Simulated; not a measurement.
# Li2S2Eu2, PBE: a self-consistent calculation at fixed positions

Program: an electronic-structure code (development build), plane waves with its own PAW datasets. The cell is a known structure type with other elements put in, at an estimated volume. It was generated, and needn't be a real material.

## Input

Lengths are in Å, energies in eV and positions fractional. Keys for the starting density, mixing and convergence are left out.

```yaml
crystal:
  lattice:
    - [4.21872366, 0.0, 0.0]
    - [0.0, 4.21872366, 0.0]
    - [0.0, 0.0, 6.91836357]
  atoms:
    - { symbol: Li, position: [0.0, 0.0, 0.0] }
    - { symbol: Li, position: [0.5, 0.5, 0.0] }
    - { symbol: S, position: [0.0, 0.5, 0.1798] }
    - { symbol: S, position: [0.5, 0.0, 0.8202] }
    - { symbol: Eu, position: [0.0, 0.5, 0.6576], spin: 7.0 }
    - { symbol: Eu, position: [0.5, 0.0, 0.3424], spin: -7.0 }
kpoints:
  mp_grid: { grid: [4, 4, 3], shift: [0.0, 0.0, 0.5] }
magnetization:
  spin_polarized: true
scf:
  occupations: { method: fermi_dirac }
hamiltonian:
  pseudopotentials: { kind: paw }
  xc: pbe
basis:
  ecutwfc: 420
```

## Result

- Free energy: -19753.8007 eV per cell, -3292.3001 eV per atom (its zero depends on the PAW datasets)
- Energy extrapolated to zero smearing: -19753.7733 eV per cell
- Valence electrons: 52
- k-points at the start of the run: 12
- Spin: collinear
- Total spin moment of the cell: about -15.8 μB

Electrons near each atom are the smooth valence density's integral over a sphere (radii in Å: Li 1.40, S 1.32, Eu 1.40). The spheres may overlap, only waves up to 11 Å⁻¹ are summed, and the values aren't ionic charges. The spin moments are the program's own, from other spheres that don't overlap.

| Atom | Electrons | Spin moment, μB |
|---|---|---|
| Li 1 | 3.04 | -0.03 |
| Li 2 | 3.04 | -0.03 |
| S 3 | 5.35 | 0.01 |
| S 4 | 5.35 | 0.01 |
| Eu 5 | 14.85 | -7.11 |
| Eu 6 | 14.85 | -7.11 |

Long-wave Fourier components of the smooth valence density, as its integral over the cell times exp(-iG·r), in electrons:

| h k l | d, Å | Re | Im |
|---|---|---|---|
| 0 0 1 | 6.918 | -6.72 | 0.00 |
| 0 1 1 | 3.602 | 0.00 | -12.5 |
| 0 1 -1 | 3.602 | 0.00 | 12.5 |
| 1 0 1 | 3.602 | 0.00 | 12.5 |
| 1 0 -1 | 3.602 | 0.00 | -12.5 |
| 0 0 2 | 3.459 | -8.72 | 0.00 |
| 1 1 0 | 2.983 | -20.9 | 0.00 |
| 1 -1 0 | 2.983 | -20.9 | 0.00 |
| 1 1 1 | 2.739 | 11.4 | 0.00 |
| 1 1 -1 | 2.739 | 11.4 | 0.00 |
| 1 -1 1 | 2.739 | 11.4 | 0.00 |
| 1 -1 -1 | 2.739 | 11.4 | 0.00 |
| 0 1 2 | 2.675 | 0.00 | 19.4 |
| 0 1 -2 | 2.675 | 0.00 | -19.4 |

This state isn't known to be the ground state.
